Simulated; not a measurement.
# Ca2Ti2N3, r2SCAN: a self-consistent calculation at fixed positions

Program: an electronic-structure code (development build), plane waves with its own PAW datasets. The cell is a crystal's, with a point defect. It was generated, and needn't be a real material.

## Input

Lengths are in Å, energies in eV and positions fractional. Keys for the starting density, mixing and convergence are left out.

```yaml
crystal:
  lattice:
    - [3.990008, 0.032631, -2.9e-05]
    - [0.02995, 3.632646, -0.00433]
    - [-5.6e-05, -0.009038, 7.654976]
  atoms:
    - { symbol: Ca, position: [0.260697, 0.748065, 0.846642] }
    - { symbol: Ca, position: [0.746973, 0.257266, 0.14763] }
    - { symbol: Ti, position: [0.240462, 0.750761, 0.41499], spin: 1.0 }
    - { symbol: Ti, position: [0.742403, 0.247995, 0.580051], spin: -1.0 }
    - { symbol: "N", position: [0.237086, 0.248544, 0.525097] }
    - { symbol: "N", position: [0.74554, 0.757473, 0.478874] }
    - { symbol: "N", position: [0.259698, 0.74915, 0.157284] }
kpoints:
  mp_grid: { grid: [5, 5, 3], shift: [0.5, 0.0, 0.5] }
magnetization:
  spin_polarized: true
scf:
  occupations: { method: fermi_dirac }
hamiltonian:
  pseudopotentials: { kind: paw }
  xc: r2scan
basis:
  ecutwfc: 500
```

## Result

- Free energy: -9815.5019 eV per cell, -1402.2146 eV per atom (its zero depends on the PAW datasets)
- Energy extrapolated to zero smearing: -9815.4496 eV per cell
- Valence electrons: 59
- k-points at the start of the run: 38
- Spin: collinear
- Total spin moment of the cell: about -0.2 μB

Electrons near each atom are the smooth valence density's integral over a sphere (radii in Å: Ca 1.40, Ti 1.40, N 1.02). The spheres may overlap, only waves up to 11 Å⁻¹ are summed, and the values aren't ionic charges. The spin moments are the program's own, from other spheres that don't overlap.

| Atom | Electrons | Spin moment, μB |
|---|---|---|
| Ca 1 | 8.48 | -0.01 |
| Ca 2 | 8.40 | 0.00 |
| Ti 3 | 11.74 | -0.01 |
| Ti 4 | 11.58 | -0.11 |
| N 5 | 5.05 | 0.00 |
| N 6 | 5.06 | 0.00 |
| N 7 | 4.78 | 0.00 |

Long-wave Fourier components of the smooth valence density, as its integral over the cell times exp(-iG·r), in electrons:

| h k l | d, Å | Re | Im |
|---|---|---|---|
| 0 0 1 | 7.655 | -15.3 | -3.97 |
| 1 0 0 | 3.990 | -0.53 | -4.00 |
| 0 0 2 | 3.828 | 10.5 | -3.80 |
| 0 1 0 | 3.632 | -0.03 | 3.99 |
| 1 0 1 | 3.538 | -0.90 | -2.57 |
| 1 0 -1 | 3.538 | -0.57 | -1.73 |
| 0 1 -1 | 3.285 | -2.83 | 1.85 |
| 0 1 1 | 3.279 | 1.73 | 2.21 |
| 1 0 2 | 2.762 | 17.0 | 2.45 |
| 1 0 -2 | 2.762 | -16.1 | 1.52 |
| 1 1 0 | 2.708 | 20.4 | -0.05 |
| 1 -1 0 | 2.664 | -20.1 | 0.09 |
| 0 1 -2 | 2.638 | 19.9 | -2.02 |
| 0 1 2 | 2.632 | -19.2 | -1.68 |

This state isn't known to be the ground state.
